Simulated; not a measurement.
# O, r2SCAN: a self-consistent calculation at fixed positions

Program: an electronic-structure code (development build), plane waves with its own PAW datasets. The system is an isolated atom, molecule or cluster in a periodic box.

## Input

Lengths are in Å, energies in eV and positions fractional. Keys for the starting density, mixing and convergence are left out.

```yaml
crystal:
  lattice:
    - [9.152149, 0.0, 0.0]
    - [0.0, 9.186564, 0.0]
    - [0.0, 0.0, 11.497834]
  atoms:
    - { symbol: O, position: [0.079103, 0.985457, 0.414891] }
kpoints:
  mp_grid: { grid: [1, 1, 1], shift: [0.0, 0.0, 0.0] }
magnetization:
  spin_polarized: false
scf:
  occupations: { method: fermi_dirac }
  lower_state_search: "off"
hamiltonian:
  pseudopotentials: { kind: paw }
  xc: r2scan
basis:
  ecutwfc: 500
```

## Result

- Free energy: -560.6442 eV per cell, -560.6442 eV per atom (its zero depends on the PAW datasets)
- Energy extrapolated to zero smearing: -560.4532 eV per cell
- Valence electrons: 6
- k-points at the start of the run: 1
- Spin: not polarised

Electrons near each atom are the smooth valence density's integral over a sphere (radii in Å: O 0.95). The spheres may overlap, only waves up to 11 Å⁻¹ are summed, and the values aren't ionic charges.

| Atom | Electrons |
|---|---|
| O 1 | 5.02 |

Long-wave Fourier components of the smooth valence density, as its integral over the cell times exp(-iG·r), in electrons:

| h k l | d, Å | Re | Im |
|---|---|---|---|
| 0 0 1 | 11.498 | -5.03 | -2.98 |
| 0 1 0 | 9.187 | 5.73 | 0.53 |
| 1 0 0 | 9.152 | 5.06 | -2.74 |
| 0 1 1 | 7.177 | -4.54 | -3.29 |
| 0 1 -1 | 7.177 | -5.06 | 2.40 |
| 1 0 1 | 7.161 | -5.60 | -0.21 |
| 1 0 -1 | 7.161 | -2.88 | 4.81 |
| 1 1 0 | 6.484 | 5.07 | -2.18 |
| 1 -1 0 | 6.484 | 4.60 | -3.07 |
| 0 0 2 | 5.749 | 2.60 | 4.74 |
| 1 1 1 | 5.648 | -5.34 | -0.69 |
| 1 1 -1 | 5.648 | -3.17 | 4.35 |
| 1 -1 1 | 5.648 | -5.38 | 0.29 |
| 1 -1 -1 | 5.648 | -2.33 | 4.85 |

This state isn't known to be the ground state.
